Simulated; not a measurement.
# Ga2Se4Tl2, a composed functional: a self-consistent calculation at fixed positions

Program: an electronic-structure code (development build), plane waves with its own PAW datasets. The cell is a known structure type with other elements put in, then strained and with its atoms displaced. It was generated, and needn't be a real material.

## Input

Lengths are in Å, energies in eV and positions fractional. Keys for the starting density, mixing and convergence are left out.

```yaml
crystal:
  lattice:
    - [0.103085, -0.03927, 6.658253]
    - [4.226222, -4.101898, 3.416519]
    - [3.994262, 3.973023, -3.28995]
  atoms:
    - { symbol: Ga, position: [0.762552, 0.494124, 0.507892] }
    - { symbol: Ga, position: [0.25624, 0.498831, 0.501479] }
    - { symbol: Se, position: [0.680623, 0.49561, 0.845233] }
    - { symbol: Se, position: [0.172378, 0.155193, 0.502586] }
    - { symbol: Se, position: [0.319119, 0.507314, 0.157711] }
    - { symbol: Se, position: [0.828951, 0.835845, 0.499958] }
    - { symbol: Tl, position: [0.238654, 0.009553, 0.992631] }
    - { symbol: Tl, position: [0.75856, 0.995787, 0.998159] }
kpoints:
  mp_grid: { grid: [4, 3, 3], shift: [0.0, 0.5, 0.5] }
magnetization:
  spin_polarized: false
scf:
  occupations: { method: fermi_dirac, width: 0.0674 }
  lower_state_search: "off"
hamiltonian:
  pseudopotentials: { kind: paw }
  xc:
    exchange: { pbe: { weight: 1.0, kappa: 0.876, mu: 0.1393 } }
    correlation: lda
basis:
  ecutwfc: 420
```

## Result

- Free energy: -52234.1471 eV per cell, -6529.2684 eV per atom (its zero depends on the PAW datasets)
- Energy extrapolated to zero smearing: -52234.1469 eV per cell
- Valence electrons: 116
- k-points at the start of the run: 19
- Spin: not polarised

Electrons near each atom are the smooth valence density's integral over a sphere (radii in Å: Ga 1.40, Se 1.40, Tl 1.40). The spheres may overlap, only waves up to 11 Å⁻¹ are summed, and the values aren't ionic charges.

| Atom | Electrons |
|---|---|
| Ga 1 | 11.87 |
| Ga 2 | 11.86 |
| Se 3 | 14.99 |
| Se 4 | 14.96 |
| Se 5 | 14.97 |
| Se 6 | 14.97 |
| Tl 7 | 11.15 |
| Tl 8 | 11.15 |

Long-wave Fourier components of the smooth valence density, as its integral over the cell times exp(-iG·r), in electrons:

| h k l | d, Å | Re | Im |
|---|---|---|---|
| 0 1 0 | 5.835 | -14.8 | -0.17 |
| 0 0 1 | 5.655 | -14.3 | 1.35 |
| 1 1 0 | 5.250 | -0.68 | -0.43 |
| 1 1 -1 | 5.153 | -0.47 | 0.43 |
| 1 0 0 | 5.097 | 3.11 | -0.08 |
| 1 0 -1 | 5.096 | 2.03 | 0.07 |
| 0 1 1 | 4.107 | 11.7 | 0.04 |
| 0 1 -1 | 4.016 | 9.49 | -0.26 |
| 2 1 -1 | 3.328 | 12.4 | 2.39 |
| 1 2 0 | 3.283 | -34.8 | -0.99 |
| 1 2 -1 | 3.235 | 33.2 | 1.33 |
| 1 1 1 | 3.204 | 34.9 | -0.23 |
| 1 -1 -1 | 3.193 | -33.6 | 0.29 |
| 1 -1 0 | 3.171 | 32.2 | -0.55 |

This state isn't known to be the ground state.
